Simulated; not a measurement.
# K2C4Ag2N4, r2SCAN: a self-consistent calculation at fixed positions

Program: an electronic-structure code (development build), plane waves with its own PAW datasets. The cell is a known structure type with other elements put in, then strained and with its atoms displaced. It was generated, and needn't be a real material.

## Input

Lengths are in Å, energies in eV and positions fractional. Keys for the starting density, mixing and convergence are left out.

```yaml
crystal:
  lattice:
    - [0.024159, 4.043679, -0.004221]
    - [3.496534, -2.000442, -0.034285]
    - [0.854528, 0.023764, -18.705159]
  atoms:
    - { symbol: K, position: [0.984476, 0.000282, 0.251302] }
    - { symbol: K, position: [0.006387, 0.985647, 0.746874] }
    - { symbol: C, position: [0.81492, 0.372603, 0.895181] }
    - { symbol: C, position: [0.416284, 0.591527, 0.606069] }
    - { symbol: C, position: [0.211165, 0.621257, 0.105172] }
    - { symbol: C, position: [0.606841, 0.396087, 0.390739] }
    - { symbol: Ag, position: [0.501473, 0.501489, 0.498044] }
    - { symbol: Ag, position: [0.003624, 0.494762, 0.999162] }
    - { symbol: "N", position: [0.696358, 0.314552, 0.830239] }
    - { symbol: "N", position: [0.386134, 0.695909, 0.6735] }
    - { symbol: "N", position: [0.302713, 0.680841, 0.175911] }
    - { symbol: "N", position: [0.613154, 0.305827, 0.330151] }
kpoints:
  mp_grid: { grid: [5, 5, 1], shift: [0.5, 0.5, 0.5] }
magnetization:
  spin_polarized: false
scf:
  occupations: { method: fermi_dirac }
  lower_state_search: "off"
hamiltonian:
  pseudopotentials: { kind: paw }
  xc: r2scan
basis:
  ecutwfc: 500
```

## Result

- Free energy: -20834.6969 eV per cell, -1736.2247 eV per atom (its zero depends on the PAW datasets)
- Energy extrapolated to zero smearing: -20834.6969 eV per cell
- Valence electrons: 92
- k-points at the start of the run: 13
- Spin: not polarised

Electrons near each atom are the smooth valence density's integral over a sphere (radii in Å: K 1.40, C 1.06, Ag 1.40, N 1.02). The spheres may overlap, only waves up to 11 Å⁻¹ are summed, and the values aren't ionic charges.

| Atom | Electrons |
|---|---|
| K 1 | 7.87 |
| K 2 | 7.87 |
| C 3 | 4.09 |
| C 4 | 3.84 |
| C 5 | 3.82 |
| C 6 | 4.37 |
| Ag 7 | 18.04 |
| Ag 8 | 18.08 |
| N 9 | 5.01 |
| N 10 | 4.87 |
| N 11 | 4.86 |
| N 12 | 5.21 |

Long-wave Fourier components of the smooth valence density, as the integral over the cell of the density times exp(-iG·r), in electrons:

| h k l | d, Å | Re | Im |
|---|---|---|---|
| 0 0 1 | 18.695 | -0.22 | -0.23 |
| 0 0 2 | 9.348 | 12.2 | 0.82 |
| 0 0 3 | 6.232 | 0.97 | -0.02 |
| 0 0 4 | 4.674 | 27.5 | 1.62 |
| 0 0 5 | 3.739 | -0.68 | -0.43 |
| 1 0 0 | 3.520 | 0.62 | 0.37 |
| 0 1 0 | 3.503 | -29.9 | -0.17 |
| 1 -1 0 | 3.484 | 0.42 | 0.81 |
| 0 1 1 | 3.479 | -0.31 | -0.37 |
| 1 0 1 | 3.478 | 31.5 | -0.28 |
| 1 -1 -1 | 3.441 | -32.0 | 1.50 |
| 1 0 -1 | 3.441 | 35.8 | -1.14 |
| 1 -1 1 | 3.409 | -35.6 | 1.17 |
| 0 1 -1 | 3.409 | 0.38 | -0.82 |

This state isn't known to be the ground state.
